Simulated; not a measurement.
# S2KB8, r2SCAN: a self-consistent calculation at fixed positions

Program: an electronic-structure code (development build), plane waves with its own PAW datasets. The cell is a crystal's, with a point defect. It was generated, and needn't be a real material.

## Input

Lengths are in Å, energies in eV and positions fractional. Keys for the starting density, mixing and convergence are left out.

```yaml
crystal:
  lattice:
    - [4.176102, 2.672441, -0.011497]
    - [4.179066, -2.677047, -0.005419]
    - [0.257602, 0.008266, -7.424498]
  atoms:
    - { symbol: S, position: [0.343903, 0.370952, 0.758371] }
    - { symbol: S, position: [0.630917, 0.639988, 0.210266] }
    - { symbol: K, position: [0.981648, 0.014981, 0.515935] }
    - { symbol: B, position: [0.251925, 0.228729, 0.915906] }
    - { symbol: B, position: [0.793732, 0.737288, 0.066401] }
    - { symbol: B, position: [0.287205, 0.284837, 0.588191] }
    - { symbol: B, position: [0.717936, 0.698596, 0.410623] }
    - { symbol: B, position: [0.731215, 0.235204, 0.792702] }
    - { symbol: B, position: [0.752258, 0.308238, 0.19455] }
    - { symbol: B, position: [0.297557, 0.760714, 0.201475] }
    - { symbol: B, position: [0.241393, 0.747369, 0.791605] }
kpoints:
  mp_grid: { grid: [4, 4, 3], shift: [0.0, 0.0, 0.0] }
magnetization:
  spin_polarized: false
scf:
  occupations: { method: fermi_dirac }
  lower_state_search: "off"
hamiltonian:
  pseudopotentials: { kind: paw }
  xc: r2scan
total_charge: 1
basis:
  ecutwfc: 500
```

## Result

- Free energy: -4570.4384 eV per cell, -415.4944 eV per atom (its zero depends on the PAW datasets)
- Energy extrapolated to zero smearing: -4570.3123 eV per cell
- Valence electrons: 44
- k-points at the start of the run: 26
- Spin: not polarised

Electrons near each atom are the smooth valence density's integral over a sphere (radii in Å: S 1.32, K 1.40, B 1.15). The spheres may overlap, only waves up to 11 Å⁻¹ are summed, and the values aren't ionic charges.

| Atom | Electrons |
|---|---|
| S 1 | 7.23 |
| S 2 | 7.56 |
| K 3 | 8.09 |
| B 4 | 2.94 |
| B 5 | 2.92 |
| B 6 | 3.28 |
| B 7 | 2.73 |
| B 8 | 2.47 |
| B 9 | 2.99 |
| B 10 | 2.96 |
| B 11 | 2.51 |

Long-wave Fourier components of the smooth valence density, as its integral over the cell times exp(-iG·r), in electrons:

| h k l | d, Å | Re | Im |
|---|---|---|---|
| 0 0 1 | 7.424 | -3.20 | 1.22 |
| 0 1 0 | 4.507 | -0.03 | -0.44 |
| 1 0 0 | 4.502 | 0.67 | 0.35 |
| 1 1 0 | 4.175 | 5.04 | -0.81 |
| 1 0 1 | 3.887 | 3.02 | 1.14 |
| 0 1 1 | 3.883 | 2.77 | 2.56 |
| 0 1 -1 | 3.822 | -14.6 | -0.02 |
| 1 0 -1 | 3.813 | -14.5 | -1.13 |
| 0 0 2 | 3.712 | -2.65 | -2.69 |
| 1 1 1 | 3.697 | -13.2 | -0.72 |
| 1 1 -1 | 3.583 | 3.96 | -1.01 |
| 1 0 2 | 2.895 | 8.92 | 0.88 |
| 0 1 2 | 2.891 | 8.45 | -0.22 |
| 0 1 -2 | 2.840 | 6.74 | -0.31 |

This state isn't known to be the ground state.
